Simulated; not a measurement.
# S4C4SnPbN4, a composed functional: a self-consistent calculation at fixed positions

Program: an electronic-structure code (development build), plane waves with its own PAW datasets. The cell is a crystal's, with a point defect. It was generated, and needn't be a real material.

## Input

Lengths are in Å, energies in eV and positions fractional. Keys for the starting density, mixing and convergence are left out.

```yaml
crystal:
  lattice:
    - [4.693368, 3.17943, -0.003047]
    - [4.700256, -3.189599, 0.000842]
    - [0.333717, 0.004541, -8.026991]
  atoms:
    - { symbol: S, position: [0.245201, 0.355544, 0.823194] }
    - { symbol: S, position: [0.647362, 0.78193, 0.671998] }
    - { symbol: S, position: [0.775084, 0.64159, 0.163762] }
    - { symbol: S, position: [0.351771, 0.243393, 0.334135] }
    - { symbol: C, position: [0.512178, 0.241018, 0.899933] }
    - { symbol: C, position: [0.760925, 0.492894, 0.606101] }
    - { symbol: C, position: [0.491764, 0.758175, 0.099759] }
    - { symbol: C, position: [0.247502, 0.516602, 0.403011] }
    - { symbol: Sn, position: [0.098591, 0.877277, 0.755681] }
    - { symbol: Pb, position: [0.876543, 0.109314, 0.242993] }
    - { symbol: "N", position: [0.712912, 0.163024, 0.944149] }
    - { symbol: "N", position: [0.824176, 0.292545, 0.552364] }
    - { symbol: "N", position: [0.280888, 0.829084, 0.059138] }
    - { symbol: "N", position: [0.172908, 0.714404, 0.452166] }
kpoints:
  mp_grid: { grid: [4, 4, 3], shift: [0.5, 0.5, 0.5] }
magnetization:
  spin_polarized: false
scf:
  occupations: { method: fermi_dirac, width: 0.0604 }
  lower_state_search: "off"
hamiltonian:
  pseudopotentials: { kind: paw }
  xc: { exchange: r2scan, correlation: pbe }
total_charge: 1
basis:
  ecutwfc: 500
```

## Result

- Free energy: -24129.1024 eV per cell, -1723.5073 eV per atom (its zero depends on the PAW datasets)
- Energy extrapolated to zero smearing: -24129.0798 eV per cell
- Valence electrons: 87
- k-points at the start of the run: 24
- Spin: not polarised

Electrons near each atom are the smooth valence density's integral over a sphere (radii in Å: S 1.32, C 1.06, Sn 1.40, Pb 1.40, N 1.02). The spheres may overlap, only waves up to 11 Å⁻¹ are summed, and the values aren't ionic charges.

| Atom | Electrons |
|---|---|
| S 1 | 5.80 |
| S 2 | 5.63 |
| S 3 | 5.72 |
| S 4 | 5.80 |
| C 5 | 5.17 |
| C 6 | 4.92 |
| C 7 | 4.92 |
| C 8 | 5.16 |
| Sn 9 | 11.74 |
| Pb 10 | 11.71 |
| N 11 | 5.46 |
| N 12 | 5.35 |
| N 13 | 5.34 |
| N 14 | 5.45 |

Long-wave Fourier components of the smooth valence density, as its integral over the cell times exp(-iG·r), in electrons:

| h k l | d, Å | Re | Im |
|---|---|---|---|
| 0 0 1 | 8.027 | 0.79 | 0.60 |
| 0 1 0 | 5.276 | 8.05 | 1.06 |
| 1 0 0 | 5.265 | 8.29 | 1.13 |
| 1 1 0 | 4.693 | 19.5 | 3.66 |
| 0 1 1 | 4.455 | 2.36 | 0.23 |
| 1 0 1 | 4.452 | -1.46 | 1.53 |
| 0 1 -1 | 4.364 | 14.5 | 0.20 |
| 1 0 -1 | 4.354 | -12.2 | -0.20 |
| 1 1 1 | 4.127 | -0.61 | -0.17 |
| 0 0 2 | 4.013 | -10.9 | -0.64 |
| 1 1 -1 | 3.979 | 1.80 | 0.14 |
| 1 0 2 | 3.230 | 2.11 | -1.26 |
| 0 1 2 | 3.229 | 1.37 | -0.55 |
| 1 -1 0 | 3.184 | -4.05 | -0.61 |

This state isn't known to be the ground state.
